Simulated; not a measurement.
# As4Pr5Pd4, r2SCAN: a self-consistent calculation at fixed positions

Program: an electronic-structure code (development build), plane waves with its own PAW datasets. The cell is a known structure type with other elements put in, at an estimated volume. It was generated, and needn't be a real material.

## Input

Lengths are in Å, energies in eV and positions fractional. Keys for the starting density, mixing and convergence are left out.

```yaml
crystal:
  lattice:
    - [0.0, 0.0, 4.149928]
    - [5.723685, -5.723685, 2.074964]
    - [5.723685, 5.723685, -2.074964]
  atoms:
    - { symbol: As, position: [0.24482, 0.82177, 0.31141] }
    - { symbol: As, position: [0.06659, 0.68859, 0.82177] }
    - { symbol: As, position: [0.75518, 0.17823, 0.68859] }
    - { symbol: As, position: [0.93341, 0.31141, 0.17823] }
    - { symbol: Pr, position: [0.38055, 0.92917, 0.69027] }
    - { symbol: Pr, position: [0.30972, 0.30973, 0.92917] }
    - { symbol: Pr, position: [0.61945, 0.07083, 0.30973] }
    - { symbol: Pr, position: [0.69028, 0.69027, 0.07083] }
    - { symbol: Pd, position: [0.11028, 0.29519, 0.51575] }
    - { symbol: Pd, position: [0.40547, 0.48425, 0.29519] }
    - { symbol: Pd, position: [0.88972, 0.70481, 0.48425] }
    - { symbol: Pd, position: [0.59453, 0.51575, 0.70481] }
    - { symbol: Pr, position: [0.0, 0.0, 0.0] }
kpoints:
  mp_grid: { grid: [5, 3, 3], shift: [0.5, 0.5, 0.5] }
magnetization:
  spin_polarized: false
scf:
  occupations: { method: fermi_dirac }
  lower_state_search: standard
hamiltonian:
  pseudopotentials: { kind: paw }
  xc: r2scan
basis:
  ecutwfc: 500
```

## Result

- Free energy: -82151.3523 eV per cell, -6319.3348 eV per atom (its zero depends on the PAW datasets)
- Energy extrapolated to zero smearing: -82150.7037 eV per cell
- Valence electrons: 197
- k-points at the start of the run: 23
- Spin: not polarised

Electrons near each atom are the smooth valence density's integral over a sphere (radii in Å: As 1.40, Pr 1.40, Pd 1.40). The spheres may overlap, only waves up to 11 Å⁻¹ are summed, and the values aren't ionic charges.

| Atom | Electrons |
|---|---|
| As 1 | 14.32 |
| As 2 | 14.32 |
| As 3 | 14.32 |
| As 4 | 14.32 |
| Pr 5 | 10.48 |
| Pr 6 | 10.48 |
| Pr 7 | 10.48 |
| Pr 8 | 10.48 |
| Pd 9 | 17.21 |
| Pd 10 | 17.21 |
| Pd 11 | 17.21 |
| Pd 12 | 17.21 |
| Pr 13 | 10.69 |

Long-wave Fourier components of the smooth valence density, as its integral over the cell times exp(-iG·r), in electrons:

| h k l | d, Å | Re | Im |
|---|---|---|---|
| 0 1 0 | 8.095 | -17.8 | 0.00 |
| 0 0 1 | 8.095 | -17.8 | 0.00 |
| 0 1 1 | 5.724 | 5.88 | 0.00 |
| 0 1 -1 | 5.724 | 5.88 | 0.00 |
| 0 2 0 | 4.047 | -21.6 | 0.00 |
| 0 0 2 | 4.047 | -21.6 | 0.00 |
| 1 0 0 | 3.901 | 11.4 | 0.00 |
| 1 0 -1 | 3.901 | 11.4 | 0.00 |
| 1 1 0 | 3.901 | 11.4 | 0.00 |
| 1 1 -1 | 3.901 | 11.4 | 0.00 |
| 0 1 2 | 3.620 | -12.2 | 0.00 |
| 0 2 1 | 3.620 | 27.6 | 0.00 |
| 0 2 -1 | 3.620 | -12.2 | 0.00 |
| 0 1 -2 | 3.620 | 27.6 | 0.00 |

This state isn't known to be the ground state.
